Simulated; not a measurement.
# As4Pa2, a composed functional: a self-consistent calculation at fixed positions

Program: an electronic-structure code (development build), plane waves with its own PAW datasets. The cell is strained, with displaced atoms. It was generated, and needn't be a real material.

## Input

Lengths are in Å, energies in eV and positions fractional. Keys for the starting density, mixing and convergence are left out.

```yaml
crystal:
  lattice:
    - [3.969322, -0.001093, 0.001219]
    - [-0.001093, 3.966921, -0.000472]
    - [0.002496, -0.000967, 8.131713]
  atoms:
    - { symbol: As, position: [0.017178, 0.490392, 0.326368] }
    - { symbol: As, position: [0.496299, 0.967666, 0.686502] }
    - { symbol: As, position: [0.995594, 0.971896, 0.007544] }
    - { symbol: As, position: [0.482123, 0.47794, 0.0031] }
    - { symbol: Pa, position: [0.974641, 0.511839, 0.731957] }
    - { symbol: Pa, position: [0.492606, 0.006309, 0.252864] }
kpoints:
  mp_grid: { grid: [5, 5, 3], shift: [0.0, 0.5, 0.5] }
magnetization:
  spin_polarized: false
scf:
  occupations: { method: fermi_dirac }
  lower_state_search: "off"
hamiltonian:
  pseudopotentials: { kind: paw }
  xc: { exchange: r2scan, correlation: pbesol }
basis:
  ecutwfc: 500
```

## Result

- Free energy: -46832.8340 eV per cell, -7805.4723 eV per atom (its zero depends on the PAW datasets)
- Energy extrapolated to zero smearing: -46832.7697 eV per cell
- Valence electrons: 86
- k-points at the start of the run: 38
- Spin: not polarised

Electrons near each atom are the smooth valence density's integral over a sphere (radii in Å: As 1.40, Pa 1.40). The spheres may overlap, only waves up to 11 Å⁻¹ are summed, and the values aren't ionic charges.

| Atom | Electrons |
|---|---|
| As 1 | 14.38 |
| As 2 | 14.44 |
| As 3 | 14.34 |
| As 4 | 14.33 |
| Pa 5 | 9.74 |
| Pa 6 | 9.78 |

Long-wave Fourier components of the smooth valence density, as its integral over the cell times exp(-iG·r), in electrons:

| h k l | d, Å | Re | Im |
|---|---|---|---|
| 0 0 1 | 8.132 | 14.7 | -0.53 |
| 0 0 2 | 4.066 | -5.72 | -1.75 |
| 1 0 0 | 3.969 | -0.10 | -1.75 |
| 0 1 0 | 3.967 | -0.26 | 2.38 |
| 1 0 1 | 3.568 | -3.46 | -8.87 |
| 1 0 -1 | 3.566 | 0.80 | 8.14 |
| 0 1 -1 | 3.566 | 4.81 | -7.87 |
| 0 1 1 | 3.565 | -1.96 | 7.44 |
| 1 0 2 | 2.841 | 2.25 | 13.0 |
| 0 1 -2 | 2.840 | -3.35 | 13.6 |
| 1 0 -2 | 2.839 | 0.57 | -14.0 |
| 0 1 2 | 2.839 | 0.78 | -15.3 |
| 1 -1 0 | 2.807 | -7.74 | 0.35 |
| 1 1 0 | 2.805 | -8.32 | 2.29 |

This state isn't known to be the ground state.
